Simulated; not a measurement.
# Si2Te4B, a composed functional: a self-consistent calculation at fixed positions

Program: an electronic-structure code (development build), plane waves with its own PAW datasets. The cell is a crystal's, with a point defect. It was generated, and needn't be a real material.

## Input

Lengths are in Å, energies in eV and positions fractional. Keys for the starting density, mixing and convergence are left out.

```yaml
crystal:
  lattice:
    - [6.400965, 3.75435, -0.146385]
    - [-2.110791, 3.714749, 0.138352]
    - [4.032678, 0.141394, 6.421709]
  atoms:
    - { symbol: Si, position: [0.005539, 0.967254, 0.987082] }
    - { symbol: Si, position: [0.512476, 0.511749, 0.006317] }
    - { symbol: Te, position: [0.015461, 0.626412, 0.281091] }
    - { symbol: Te, position: [0.540578, 0.126222, 0.246321] }
    - { symbol: Te, position: [0.479079, 0.888128, 0.737046] }
    - { symbol: Te, position: [0.967699, 0.369483, 0.723003] }
    - { symbol: B, position: [0.759383, 0.126186, 0.423415] }
kpoints:
  mp_grid: { grid: [2, 3, 2], shift: [0, 0, 0] }
magnetization:
  spin_polarized: false
scf:
  occupations: { method: fermi_dirac }
hamiltonian:
  pseudopotentials: { kind: paw }
  xc:
    exchange: pbe
    correlation: pbe
    exx: { coeff: 0.167, omega: 0.126 }
basis:
  ecutwfc: 420
```

## Result

The hybrid ran on the mesh above. Its free energy and density were then corrected to a 3×4×3 mesh, by adding the change that a PBE run showed between the two meshes.

- Free energy: -29354.9292 eV per cell, -4193.5613 eV per atom (its zero depends on the PAW datasets)
- Valence electrons: 75
- k-points at the start of the run: 8
- Spin: not polarised

Electrons near each atom are the smooth valence density's integral over a sphere (radii in Å: Si 1.40, Te 1.40, B 1.15). The spheres may overlap, only waves up to 11 Å⁻¹ are summed, and the values aren't ionic charges.

| Atom | Electrons |
|---|---|
| Si 1 | 2.73 |
| Si 2 | 2.78 |
| Te 3 | 13.93 |
| Te 4 | 14.01 |
| Te 5 | 13.94 |
| Te 6 | 13.92 |
| B 7 | 2.12 |

Long-wave Fourier components of the smooth valence density, as its integral over the cell times exp(-iG·r), in electrons:

| h k l | d, Å | Re | Im |
|---|---|---|---|
| 1 0 0 | 6.569 | 0.36 | 5.77 |
| 0 0 1 | 6.550 | -2.17 | -0.88 |
| 1 0 1 | 6.344 | -1.90 | -2.12 |
| 0 1 0 | 4.136 | 2.20 | -1.77 |
| 0 1 -1 | 3.979 | 1.07 | 0.15 |
| 1 0 -1 | 3.831 | -5.24 | -1.15 |
| 1 1 0 | 3.723 | -21.1 | 1.63 |
| 2 0 1 | 3.708 | -14.3 | -0.03 |
| 1 0 2 | 3.697 | 0.89 | 1.79 |
| 1 -1 1 | 3.672 | -16.3 | -1.51 |
| 1 -1 0 | 3.313 | -31.8 | 0.37 |
| 1 1 1 | 3.289 | 36.7 | -1.20 |
| 2 0 0 | 3.284 | 38.6 | -0.36 |
| 0 0 2 | 3.275 | -35.4 | -0.32 |

This state isn't known to be the ground state.
